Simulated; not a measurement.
# F6Cr2Lu2, r2SCAN: a self-consistent calculation at fixed positions

Program: an electronic-structure code (development build), plane waves with its own PAW datasets. The cell is a known structure type with other elements put in, at an estimated volume. It was generated, and needn't be a real material.

## Input

Lengths are in Å, energies in eV and positions fractional. Keys for the starting density, mixing and convergence are left out.

```yaml
crystal:
  lattice:
    - [-2.834159, 2.834159, 3.756507]
    - [2.834159, -2.834159, 3.756507]
    - [2.834159, 2.834159, -3.756507]
  atoms:
    - { symbol: F, position: [0.75, 0.25, 0.5] }
    - { symbol: F, position: [0.25, 0.75, 0.5] }
    - { symbol: Cr, position: [0.5, 0.0, 0.5] }
    - { symbol: Cr, position: [0.0, 0.5, 0.5] }
    - { symbol: Lu, position: [0.25, 0.25, 0.0] }
    - { symbol: Lu, position: [0.75, 0.75, 0.0] }
    - { symbol: F, position: [0.732, 0.232, 0.964] }
    - { symbol: F, position: [0.232, 0.268, 0.5] }
    - { symbol: F, position: [0.268, 0.768, 0.036] }
    - { symbol: F, position: [0.768, 0.732, 0.5] }
kpoints:
  mp_grid: { grid: [4, 4, 5], shift: [0.0, 0.0, 0.0] }
magnetization:
  spin_polarized: false
scf:
  occupations: { method: fermi_dirac }
  lower_state_search: "off"
hamiltonian:
  pseudopotentials: { kind: paw }
  xc: r2scan
basis:
  ecutwfc: 500
```

## Result

- Free energy: -41108.2249 eV per cell, -4110.8225 eV per atom (its zero depends on the PAW datasets)
- Energy extrapolated to zero smearing: -41108.0262 eV per cell
- Valence electrons: 120
- k-points at the start of the run: 27
- Spin: not polarised

Electrons near each atom are the smooth valence density's integral over a sphere (radii in Å: F 0.96, Cr 1.40, Lu 1.40). The spheres may overlap, only waves up to 11 Å⁻¹ are summed, and the values aren't ionic charges.

| Atom | Electrons |
|---|---|
| F 1 | 6.84 |
| F 2 | 6.84 |
| Cr 3 | 14.60 |
| Cr 4 | 14.60 |
| Lu 5 | 22.71 |
| Lu 6 | 22.71 |
| F 7 | 6.80 |
| F 8 | 6.80 |
| F 9 | 6.80 |
| F 10 | 6.80 |

Long-wave Fourier components of the smooth valence density, as its integral over the cell times exp(-iG·r), in electrons:

| h k l | d, Å | Re | Im |
|---|---|---|---|
| 0 0 1 | 4.008 | 4.96 | 0.00 |
| 1 -1 0 | 4.008 | 4.95 | 0.00 |
| 1 1 -1 | 3.756 | -4.84 | 0.00 |
| 1 -1 1 | 2.834 | 41.5 | 0.00 |
| 1 -1 -1 | 2.834 | 41.5 | 0.00 |
| 0 2 -1 | 2.741 | -40.2 | 0.00 |
| 1 1 0 | 2.741 | -40.2 | 0.00 |
| 1 1 -2 | 2.741 | -40.2 | 0.00 |
| 2 0 -1 | 2.741 | -40.2 | 0.00 |
| 0 1 1 | 2.402 | 4.20 | 0.00 |
| 0 1 -2 | 2.402 | -4.20 | 0.00 |
| 1 0 1 | 2.402 | -4.20 | 0.00 |
| 1 0 -2 | 2.402 | 4.20 | 0.00 |
| 1 -2 0 | 2.402 | -4.20 | 0.00 |

This state isn't known to be the ground state.
